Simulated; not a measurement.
# S4HgIn2, r2SCAN: a self-consistent calculation at fixed positions

Program: an electronic-structure code (development build), plane waves with its own PAW datasets. The cell is a known structure type with other elements put in, then strained and with its atoms displaced. It was generated, and needn't be a real material.

## Input

Lengths are in Å, energies in eV and positions fractional. Keys for the starting density, mixing and convergence are left out.

```yaml
crystal:
  lattice:
    - [-0.014068, 5.517858, 0.010767]
    - [5.538205, -0.014068, -0.018699]
    - [2.781209, 2.740874, -5.623528]
  atoms:
    - { symbol: S, position: [0.373168, 0.403064, 0.732294] }
    - { symbol: S, position: [0.599308, 0.089664, 0.275086] }
    - { symbol: S, position: [0.925829, 0.864505, 0.7248] }
    - { symbol: S, position: [0.132715, 0.624184, 0.267549] }
    - { symbol: Hg, position: [0.000547, 0.993395, 0.005078] }
    - { symbol: In, position: [0.753163, 0.253931, 0.500718] }
    - { symbol: In, position: [0.503783, 0.491644, 0.995893] }
kpoints:
  mp_grid: { grid: [4, 4, 3], shift: [0.5, 0.5, 0.0] }
magnetization:
  spin_polarized: false
scf:
  occupations: { method: fermi_dirac }
  lower_state_search: "off"
hamiltonian:
  pseudopotentials: { kind: paw }
  xc: r2scan
basis:
  ecutwfc: 500
```

## Result

- Free energy: -28678.6861 eV per cell, -4096.9552 eV per atom (its zero depends on the PAW datasets)
- Energy extrapolated to zero smearing: -28678.6861 eV per cell
- Valence electrons: 70
- k-points at the start of the run: 24
- Spin: not polarised

Electrons near each atom are the smooth valence density's integral over a sphere (radii in Å: S 1.32, Hg 1.40, In 1.40). The spheres may overlap, only waves up to 11 Å⁻¹ are summed, and the values aren't ionic charges.

| Atom | Electrons |
|---|---|
| S 1 | 5.40 |
| S 2 | 5.36 |
| S 3 | 5.33 |
| S 4 | 5.41 |
| Hg 5 | 18.72 |
| In 6 | 11.54 |
| In 7 | 11.49 |

Long-wave Fourier components of the smooth valence density, as the integral over the cell of the density times exp(-iG·r), in electrons:

| h k l | d, Å | Re | Im |
|---|---|---|---|
| 0 0 1 | 5.619 | 14.6 | -0.23 |
| 0 1 1 | 4.981 | 6.32 | 7.99 |
| 1 0 0 | 4.961 | 6.77 | 8.45 |
| 0 1 0 | 4.954 | 5.93 | -8.43 |
| 1 0 1 | 4.945 | 6.48 | -9.30 |
| 1 -1 0 | 3.919 | 14.4 | -1.68 |
| 1 1 1 | 3.899 | 14.7 | 1.85 |
| 1 -1 -1 | 3.226 | 28.3 | -12.4 |
| 1 1 2 | 3.206 | 28.8 | -11.8 |
| 1 -1 1 | 3.203 | 29.9 | 10.1 |
| 1 1 0 | 3.200 | 29.2 | 11.8 |
| 0 1 2 | 3.113 | 5.44 | -9.41 |
| 1 0 -1 | 3.105 | 4.72 | -7.73 |
| 1 0 2 | 3.094 | 5.10 | 7.10 |

This state isn't known to be the ground state.
